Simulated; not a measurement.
# Ir3Zr3Si3, PBE: a self-consistent calculation at fixed positions

Program: an electronic-structure code (development build), plane waves with its own PAW datasets. The cell is a known structure type with other elements put in, at an estimated volume. It was generated, and needn't be a real material.

## Input

Lengths are in Å, energies in eV and positions fractional. Keys for the starting density, mixing and convergence are left out.

```yaml
crystal:
  lattice:
    - [3.358089, 5.81638, 0.0]
    - [-3.358089, 5.81638, 0.0]
    - [0.0, 0.0, 3.689486]
  atoms:
    - { symbol: Ir, position: [0.248, 0.752, 0.0] }
    - { symbol: Ir, position: [0.752, 0.0, 0.0] }
    - { symbol: Ir, position: [0.0, 0.248, 0.0] }
    - { symbol: Zr, position: [0.58, 0.42, 0.5] }
    - { symbol: Zr, position: [0.42, 0.0, 0.5] }
    - { symbol: Zr, position: [0.0, 0.58, 0.5] }
    - { symbol: Si, position: [0.0, 0.0, 0.5] }
    - { symbol: Si, position: [0.3333, 0.3334, 0.0] }
    - { symbol: Si, position: [0.6667, 0.6666, 0.0] }
kpoints:
  mp_grid: { grid: [3, 3, 5], shift: [0.0, 0.0, 0.5] }
magnetization:
  spin_polarized: false
scf:
  occupations: { method: fermi_dirac }
  lower_state_search: "off"
hamiltonian:
  pseudopotentials: { kind: paw }
  xc: pbe
basis:
  ecutwfc: 420
```

## Result

- Free energy: -50274.1177 eV per cell, -5586.0131 eV per atom (its zero depends on the PAW datasets)
- Energy extrapolated to zero smearing: -50273.9765 eV per cell
- Valence electrons: 99
- k-points at the start of the run: 12
- Spin: not polarised

Electrons near each atom are the smooth valence density's integral over a sphere (radii in Å: Ir 1.40, Zr 1.40, Si 1.40). The spheres may overlap, only waves up to 11 Å⁻¹ are summed, and the values aren't ionic charges.

| Atom | Electrons |
|---|---|
| Ir 1 | 16.15 |
| Ir 2 | 16.15 |
| Ir 3 | 16.15 |
| Zr 4 | 10.14 |
| Zr 5 | 10.14 |
| Zr 6 | 10.14 |
| Si 7 | 4.08 |
| Si 8 | 3.85 |
| Si 9 | 3.85 |

Long-wave Fourier components of the smooth valence density, as the integral over the cell of the density times exp(-iG·r), in electrons:

| h k l | d, Å | Re | Im |
|---|---|---|---|
| 0 1 0 | 5.816 | 7.63 | 0.00 |
| 1 0 0 | 5.816 | 7.64 | 0.00 |
| 1 1 0 | 5.816 | 7.64 | 0.00 |
| 0 0 1 | 3.689 | 15.2 | 0.00 |
| 1 -1 0 | 3.358 | -14.5 | 9.73 |
| 1 2 0 | 3.358 | -14.5 | 9.73 |
| 2 1 0 | 3.358 | -14.5 | -9.73 |
| 0 1 1 | 3.115 | 12.8 | 0.00 |
| 0 1 -1 | 3.115 | 12.8 | 0.00 |
| 1 0 1 | 3.115 | 12.8 | 0.00 |
| 1 0 -1 | 3.115 | 12.8 | 0.00 |
| 1 1 1 | 3.115 | 12.8 | 0.00 |
| 1 1 -1 | 3.115 | 12.8 | 0.00 |
| 0 2 0 | 2.908 | 2.03 | 0.00 |

This state isn't known to be the ground state.
